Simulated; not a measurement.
# F12Sb2Mn, PBE: a self-consistent calculation at fixed positions

Program: an electronic-structure code (development build), plane waves with its own PAW datasets. The cell matches entry 1535152 of the Crystallography Open Database, at 1.015 times its volume per atom.

## Input

Lengths are in Å, energies in eV and positions fractional. Keys for the starting density, mixing and convergence are left out.

```yaml
crystal:
  lattice:
    - [5.198269, 0.0, 0.0]
    - [2.571309, 4.947862, 0.0]
    - [0.129288, 2.708727, 8.503445]
  atoms:
    - { symbol: F, position: [0.958, 0.2364, 0.5706] }
    - { symbol: F, position: [0.042, 0.7636, 0.4294] }
    - { symbol: F, position: [0.975, 0.2397, 0.8626] }
    - { symbol: F, position: [0.025, 0.7603, 0.1374] }
    - { symbol: Sb, position: [0.23136, 0.99248, 0.76257] }
    - { symbol: Sb, position: [0.76864, 0.00752, 0.23743] }
    - { symbol: F, position: [0.519, 0.7717, 0.9325] }
    - { symbol: F, position: [0.481, 0.2283, 0.0675] }
    - { symbol: Mn, position: [0.5, 0.5, 0.5] }
    - { symbol: F, position: [0.4715, 0.7789, 0.631] }
    - { symbol: F, position: [0.5285, 0.2211, 0.369] }
    - { symbol: F, position: [0.05, 0.7649, 0.7903] }
    - { symbol: F, position: [0.95, 0.2351, 0.2097] }
    - { symbol: F, position: [0.4104, 0.232, 0.6904] }
    - { symbol: F, position: [0.5896, 0.768, 0.3096] }
kpoints:
  mp_grid: { grid: [4, 4, 2], shift: [0.0, 0.5, 0.5] }
magnetization:
  spin_polarized: false
scf:
  occupations: { method: cold, width: 0.0766 }
  lower_state_search: "off"
hamiltonian:
  pseudopotentials: { kind: paw }
  xc: pbe
basis:
  ecutwfc: 420
```

## Result

- Free energy: -26565.0992 eV per cell, -1771.0066 eV per atom (its zero depends on the PAW datasets)
- Energy extrapolated to zero smearing: -26565.0954 eV per cell
- Valence electrons: 129
- k-points at the start of the run: 16
- Spin: not polarised

Electrons near each atom are the smooth valence density's integral over a sphere (radii in Å: F 0.96, Sb 1.40, Mn 1.40). The spheres may overlap, only waves up to 11 Å⁻¹ are summed, and the values aren't ionic charges.

| Atom | Electrons |
|---|---|
| F 1 | 6.74 |
| F 2 | 6.74 |
| F 3 | 6.74 |
| F 4 | 6.74 |
| Sb 5 | 14.39 |
| Sb 6 | 14.39 |
| F 7 | 6.73 |
| F 8 | 6.73 |
| Mn 9 | 14.04 |
| F 10 | 6.74 |
| F 11 | 6.74 |
| F 12 | 6.73 |
| F 13 | 6.73 |
| F 14 | 6.74 |
| F 15 | 6.74 |

Long-wave Fourier components of the smooth valence density, as the integral over the cell of the density times exp(-iG·r), in electrons:

| h k l | d, Å | Re | Im |
|---|---|---|---|
| 0 0 1 | 8.503 | -13.6 | 0.00 |
| 0 1 1 | 4.785 | 12.6 | 0.00 |
| 0 1 0 | 4.715 | 18.6 | 0.00 |
| 1 0 0 | 4.572 | -8.50 | 0.00 |
| 1 1 0 | 4.532 | 16.8 | 0.00 |
| 1 1 1 | 4.296 | 16.8 | 0.00 |
| 1 0 -1 | 4.269 | -16.0 | 0.00 |
| 0 0 2 | 4.252 | -15.9 | 0.00 |
| 1 0 1 | 3.822 | 40.5 | 0.00 |
| 0 1 2 | 3.779 | -40.5 | 0.00 |
| 1 1 -1 | 3.756 | -39.6 | 0.00 |
| 0 1 -1 | 3.677 | 13.0 | 0.00 |
| 1 1 2 | 3.384 | 12.8 | 0.00 |
| 1 0 -2 | 3.342 | -14.9 | 0.00 |

This state isn't known to be the ground state. Spin polarisation was switched off, and a magnetic state may lie much lower.
